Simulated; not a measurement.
# Ni5Dy, r2SCAN: a self-consistent calculation at fixed positions

Program: an electronic-structure code (development build), plane waves with its own PAW datasets. The cell matches entry 2310274 of the Crystallography Open Database, at 0.994 times its volume per atom.

## Input

Lengths are in Å, energies in eV and positions fractional. Keys for the starting density, mixing and convergence are left out.

```yaml
crystal:
  lattice:
    - [4.86526195, 0.0, 0.0]
    - [-2.43263098, 4.213437, 0.0]
    - [0.0, 0.0, 3.95888788]
  atoms:
    - { symbol: Ni, position: [0.3333, 0.6667, 0.0], spin: 2.0 }
    - { symbol: Ni, position: [0.6666, 0.3333, 0.0], spin: -2.0 }
    - { symbol: Dy, position: [0.0, 0.0, 0.0], spin: 5.0 }
    - { symbol: Ni, position: [0.5, 0.0, 0.5], spin: -2.0 }
    - { symbol: Ni, position: [0.5, 0.5, 0.5], spin: 2.0 }
    - { symbol: Ni, position: [0.0, 0.5, 0.5], spin: -2.0 }
kpoints:
  mp_grid: { grid: [4, 4, 5], shift: [0.0, 0.0, 0.5] }
magnetization:
  spin_polarized: true
scf:
  occupations: { method: fermi_dirac }
hamiltonian:
  pseudopotentials: { kind: paw }
  xc: r2scan
basis:
  ecutwfc: 500
```

## Result

- Free energy: -39846.3635 eV per cell, -6641.0606 eV per atom (its zero depends on the PAW datasets)
- Energy extrapolated to zero smearing: -39846.2706 eV per cell
- Valence electrons: 110
- k-points at the start of the run: 30
- Spin: collinear
- Total spin moment of the cell: about 2.9 μB

Electrons near each atom are the smooth valence density's integral over a sphere (radii in Å: Ni 1.38, Dy 1.40). The spheres may overlap, only waves up to 11 Å⁻¹ are summed, and the values aren't ionic charges. The spin moments are the program's own, from other spheres that don't overlap.

| Atom | Electrons | Spin moment, μB |
|---|---|---|
| Ni 1 | 17.96 | -0.44 |
| Ni 2 | 17.96 | -0.44 |
| Dy 3 | 17.82 | 5.02 |
| Ni 4 | 17.97 | -0.57 |
| Ni 5 | 17.97 | -0.59 |
| Ni 6 | 17.97 | -0.57 |

Long-wave Fourier components of the smooth valence density, as its integral over the cell times exp(-iG·r), in electrons:

| h k l | d, Å | Re | Im |
|---|---|---|---|
| 1 -1 0 | 4.213 | -15.7 | 0.00 |
| 1 0 0 | 4.213 | -15.7 | 0.00 |
| 0 1 0 | 4.213 | -15.7 | 0.00 |
| 0 0 1 | 3.959 | -0.31 | 0.00 |
| 1 -1 1 | 2.885 | 12.2 | 0.00 |
| 1 -1 -1 | 2.885 | 12.2 | 0.00 |
| 1 0 1 | 2.885 | 12.2 | 0.00 |
| 1 0 -1 | 2.885 | 12.2 | 0.00 |
| 0 1 1 | 2.885 | 12.2 | 0.00 |
| 0 1 -1 | 2.885 | 12.2 | 0.00 |
| 2 -1 0 | 2.433 | 22.6 | 0.02 |
| 1 -2 0 | 2.433 | 22.6 | 0.01 |
| 1 1 0 | 2.433 | 22.5 | 0.01 |
| 2 -2 0 | 2.107 | 30.9 | -0.01 |

This state isn't known to be the ground state. An open f shell has many self-consistent states, and a run often ends in a higher one.
